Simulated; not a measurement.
# Si3Li3Pb3, a composed functional: a self-consistent calculation at fixed positions

Program: an electronic-structure code (development build), plane waves with its own PAW datasets. The cell is a known structure type with other elements put in, at an estimated volume. It was generated, and needn't be a real material.

## Input

Lengths are in Å, energies in eV and positions fractional. Keys for the starting density, mixing and convergence are left out.

```yaml
crystal:
  lattice:
    - [2.306171, 3.994403, 0.0]
    - [-2.306171, 3.994403, 0.0]
    - [0.0, 0.0, 10.275622]
  atoms:
    - { symbol: Si, position: [0.0, 0.0, 0.3342] }
    - { symbol: Si, position: [0.0, 0.0, 0.6658] }
    - { symbol: Si, position: [0.0, 0.0, 0.0] }
    - { symbol: Li, position: [0.6667, 0.6666, 0.208] }
    - { symbol: Li, position: [0.6666, 0.6667, 0.792] }
    - { symbol: Li, position: [0.3333, 0.3334, 0.5] }
    - { symbol: Pb, position: [0.3333, 0.3334, 0.1533] }
    - { symbol: Pb, position: [0.3334, 0.3333, 0.8467] }
    - { symbol: Pb, position: [0.6667, 0.6666, 0.5] }
kpoints:
  mp_grid: { grid: [3, 3, 1], shift: [0, 0, 0] }
magnetization:
  spin_polarized: false
scf:
  occupations: { method: gaussian, width: 0.081 }
hamiltonian:
  pseudopotentials: { kind: paw }
  xc:
    exchange: pbe
    correlation: pbe
    exx: { coeff: 0.154, omega: 0.158 }
basis:
  ecutwfc: 420
```

## Result

The hybrid ran on the mesh above. Its free energy and density were then corrected to a 5×5×2 mesh, by adding the change that a PBE run showed between the two meshes.

- Free energy: -38245.9823 eV per cell, -4249.5536 eV per atom (its zero depends on the PAW datasets)
- Valence electrons: 63
- k-points at the start of the run: 5
- Spin: not polarised

Electrons near each atom are the smooth valence density's integral over a sphere (radii in Å: Si 1.40, Li 1.40, Pb 1.40). The spheres may overlap, only waves up to 11 Å⁻¹ are summed, and the values aren't ionic charges.

| Atom | Electrons |
|---|---|
| Si 1 | 2.88 |
| Si 2 | 2.88 |
| Si 3 | 2.86 |
| Li 4 | 2.74 |
| Li 5 | 2.74 |
| Li 6 | 2.73 |
| Pb 7 | 12.06 |
| Pb 8 | 12.06 |
| Pb 9 | 12.09 |

Long-wave Fourier components of the smooth valence density, as its integral over the cell times exp(-iG·r), in electrons:

| h k l | d, Å | Re | Im |
|---|---|---|---|
| 0 0 1 | 10.276 | 0.48 | 0.00 |
| 0 0 2 | 5.138 | 1.60 | 0.00 |
| 0 1 0 | 3.994 | -11.8 | -6.39 |
| 1 0 0 | 3.994 | -11.8 | -6.39 |
| 1 1 0 | 3.994 | -11.7 | 6.39 |
| 0 1 1 | 3.723 | -0.16 | -14.1 |
| 0 1 -1 | 3.723 | -0.17 | -14.1 |
| 1 0 1 | 3.723 | -0.17 | -14.1 |
| 1 0 -1 | 3.723 | -0.17 | -14.1 |
| 1 1 1 | 3.723 | -0.17 | 14.1 |
| 1 1 -1 | 3.723 | -0.17 | 14.1 |
| 0 0 3 | 3.425 | -25.3 | 0.00 |
| 0 1 2 | 3.154 | -0.51 | 7.15 |
| 0 1 -2 | 3.154 | -0.51 | 7.14 |

This state isn't known to be the ground state.
